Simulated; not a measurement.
# Si2LuRh2, r2SCAN: a self-consistent calculation at fixed positions

Program: an electronic-structure code (development build), plane waves with its own PAW datasets. The cell matches entry 1521572 of the Crystallography Open Database, at 0.975 times its volume per atom.

## Input

Lengths are in Å, energies in eV and positions fractional. Keys for the starting density, mixing and convergence are left out.

```yaml
crystal:
  lattice:
    - [-1.98551428, 1.98551428, 4.8733097]
    - [1.98551428, -1.98551428, 4.8733097]
    - [1.98551428, 1.98551428, -4.8733097]
  atoms:
    - { symbol: Si, position: [0.362, 0.362, 0.0] }
    - { symbol: Si, position: [0.638, 0.638, 0.0] }
    - { symbol: Lu, position: [0.0, 0.0, 0.0] }
    - { symbol: Rh, position: [0.75, 0.25, 0.5] }
    - { symbol: Rh, position: [0.25, 0.75, 0.5] }
kpoints:
  mp_grid: { grid: [5, 5, 6], shift: [0.5, 0.5, 0.5] }
magnetization:
  spin_polarized: true
scf:
  occupations: { method: methfessel_paxton, width: 0.0953 }
hamiltonian:
  pseudopotentials: { kind: paw }
  xc: r2scan
basis:
  ecutwfc: 500
```

## Result

- Free energy: -28857.3719 eV per cell, -5771.4744 eV per atom (its zero depends on the PAW datasets)
- Energy extrapolated to zero smearing: -28857.3711 eV per cell
- Valence electrons: 67
- k-points at the start of the run: 45
- Spin: collinear, with every site's spin moment under 0.01 μB

Electrons near each atom are the smooth valence density's integral over a sphere (radii in Å: Si 1.40, Lu 1.40, Rh 1.40). The spheres may overlap, only waves up to 11 Å⁻¹ are summed, and the values aren't ionic charges.

| Atom | Electrons |
|---|---|
| Si 1 | 4.29 |
| Si 2 | 4.29 |
| Lu 3 | 22.81 |
| Rh 4 | 16.96 |
| Rh 5 | 16.96 |

Long-wave Fourier components of the smooth valence density, as its integral over the cell times exp(-iG·r), in electrons:

| h k l | d, Å | Re | Im |
|---|---|---|---|
| 1 1 -1 | 4.873 | -7.90 | 0.00 |
| 1 0 -1 | 3.678 | 16.8 | 0.00 |
| 0 1 0 | 3.678 | 16.8 | 0.00 |
| 0 1 -1 | 3.678 | 16.8 | 0.00 |
| 1 0 0 | 3.678 | 16.8 | 0.00 |
| 1 -1 0 | 2.808 | -2.11 | 0.00 |
| 0 0 1 | 2.808 | -2.10 | 0.00 |
| 1 2 -2 | 2.514 | 16.3 | 0.00 |
| 1 2 -1 | 2.514 | 16.3 | 0.00 |
| 2 1 -2 | 2.514 | 16.3 | 0.00 |
| 2 1 -1 | 2.514 | 16.3 | 0.00 |
| 2 2 -2 | 2.437 | 31.3 | 0.00 |
| 0 2 -1 | 2.433 | 32.1 | 0.00 |
| 1 1 0 | 2.433 | 32.1 | 0.00 |

This state isn't known to be the ground state.
